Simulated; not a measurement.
# Cd4Sc, a composed functional: a self-consistent calculation at fixed positions

Program: an electronic-structure code (development build), plane waves with its own PAW datasets. The cell is a known structure type with other elements put in, at an estimated volume. It was generated, and needn't be a real material.

## Input

Lengths are in Å, energies in eV and positions fractional. Keys for the starting density, mixing and convergence are left out.

```yaml
crystal:
  lattice:
    - [0.0, 0.0, 4.264123]
    - [3.444962, -3.444962, 2.132061]
    - [3.444962, 3.444962, -2.132061]
  atoms:
    - { symbol: Cd, position: [0.4, 0.8, 0.6] }
    - { symbol: Cd, position: [0.2, 0.4, 0.8] }
    - { symbol: Cd, position: [0.6, 0.2, 0.4] }
    - { symbol: Cd, position: [0.8, 0.6, 0.2] }
    - { symbol: Sc, position: [0.0, 0.0, 0.0] }
kpoints:
  mp_grid: { grid: [5, 4, 4], shift: [0.0, 0.5, 0.5] }
magnetization:
  spin_polarized: false
scf:
  occupations: { method: fermi_dirac, width: 0.0533 }
  lower_state_search: "off"
hamiltonian:
  pseudopotentials: { kind: paw }
  xc: { exchange: r2scan, correlation: pbe }
basis:
  ecutwfc: 500
```

## Result

- Free energy: -35212.1227 eV per cell, -7042.4245 eV per atom (its zero depends on the PAW datasets)
- Energy extrapolated to zero smearing: -35212.1080 eV per cell
- Valence electrons: 91
- k-points at the start of the run: 40
- Spin: not polarised

Electrons near each atom are the smooth valence density's integral over a sphere (radii in Å: Cd 1.40, Sc 1.40). The spheres may overlap, only waves up to 11 Å⁻¹ are summed, and the values aren't ionic charges.

| Atom | Electrons |
|---|---|
| Cd 1 | 18.84 |
| Cd 2 | 18.84 |
| Cd 3 | 18.84 |
| Cd 4 | 18.84 |
| Sc 5 | 9.46 |

Long-wave Fourier components of the smooth valence density, as its integral over the cell times exp(-iG·r), in electrons:

| h k l | d, Å | Re | Im |
|---|---|---|---|
| 0 0 1 | 4.872 | -8.38 | 0.00 |
| 0 1 0 | 4.872 | -8.38 | 0.00 |
| 1 0 0 | 3.626 | -7.84 | 0.00 |
| 1 0 -1 | 3.626 | -7.84 | 0.00 |
| 1 1 -1 | 3.626 | -7.85 | 0.00 |
| 1 1 0 | 3.626 | -7.84 | 0.00 |
| 0 1 -1 | 3.445 | -7.69 | 0.00 |
| 0 1 1 | 3.445 | -7.69 | 0.00 |
| 1 0 1 | 2.498 | 51.9 | 0.00 |
| 1 0 -2 | 2.498 | -6.44 | 0.00 |
| 1 1 1 | 2.498 | -6.42 | 0.00 |
| 1 1 -2 | 2.498 | 51.9 | 0.00 |
| 1 2 -1 | 2.498 | -6.44 | 0.00 |
| 1 -1 0 | 2.498 | -6.42 | 0.00 |

This state isn't known to be the ground state.
